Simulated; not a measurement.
# Ru2Cu6, r2SCAN: a self-consistent calculation at fixed positions

Program: an electronic-structure code (development build), plane waves with its own PAW datasets. The cell is a known structure type with other elements put in, at an estimated volume. It was generated, and needn't be a real material.

## Input

Lengths are in Å, energies in eV and positions fractional. Keys for the starting density, mixing and convergence are left out.

```yaml
crystal:
  lattice:
    - [0.0, 3.696936, 0.0]
    - [3.696936, 0.0, 0.0]
    - [1.848468, 1.848468, -7.62688]
  atoms:
    - { symbol: Ru, position: [0.11755, 0.11755, 0.7649] }
    - { symbol: Ru, position: [0.88245, 0.88245, 0.2351] }
    - { symbol: Cu, position: [0.5, 0.0, 0.0] }
    - { symbol: Cu, position: [0.0, 0.5, 0.0] }
    - { symbol: Cu, position: [0.75, 0.25, 0.5] }
    - { symbol: Cu, position: [0.25, 0.75, 0.5] }
    - { symbol: Cu, position: [0.62872, 0.62872, 0.74256] }
    - { symbol: Cu, position: [0.37128, 0.37128, 0.25744] }
kpoints:
  mp_grid: { grid: [5, 5, 3], shift: [0.0, 0.0, 0.5] }
magnetization:
  spin_polarized: false
scf:
  occupations: { method: fermi_dirac }
  lower_state_search: "off"
hamiltonian:
  pseudopotentials: { kind: paw }
  xc: r2scan
basis:
  ecutwfc: 500
```

## Result

- Free energy: -51566.2727 eV per cell, -6445.7841 eV per atom (its zero depends on the PAW datasets)
- Energy extrapolated to zero smearing: -51566.1404 eV per cell
- Valence electrons: 146
- k-points at the start of the run: 24
- Spin: not polarised

Electrons near each atom are the smooth valence density's integral over a sphere (radii in Å: Ru 1.40, Cu 1.40). The spheres may overlap, only waves up to 11 Å⁻¹ are summed, and the values aren't ionic charges.

| Atom | Electrons |
|---|---|
| Ru 1 | 15.11 |
| Ru 2 | 15.11 |
| Cu 3 | 18.85 |
| Cu 4 | 18.85 |
| Cu 5 | 18.71 |
| Cu 6 | 18.71 |
| Cu 7 | 18.74 |
| Cu 8 | 18.74 |

Long-wave Fourier components of the smooth valence density, as its integral over the cell times exp(-iG·r), in electrons:

| h k l | d, Å | Re | Im |
|---|---|---|---|
| 0 0 1 | 7.627 | 1.08 | 0.00 |
| 0 0 2 | 3.813 | 9.32 | 0.00 |
| 0 1 0 | 3.593 | -5.14 | 0.00 |
| 0 1 1 | 3.593 | -5.14 | 0.00 |
| 1 0 0 | 3.593 | -5.14 | 0.00 |
| 1 0 1 | 3.593 | -5.14 | 0.00 |
| 0 1 2 | 2.990 | 10.5 | 0.00 |
| 0 1 -1 | 2.990 | 10.5 | 0.00 |
| 1 0 2 | 2.990 | 10.5 | 0.00 |
| 1 0 -1 | 2.990 | 10.5 | 0.00 |
| 1 1 1 | 2.614 | -10.5 | 0.00 |
| 1 -1 0 | 2.614 | -10.5 | 0.00 |
| 0 0 3 | 2.542 | -0.78 | 0.00 |
| 1 1 0 | 2.473 | 0.24 | 0.00 |

This state isn't known to be the ground state.
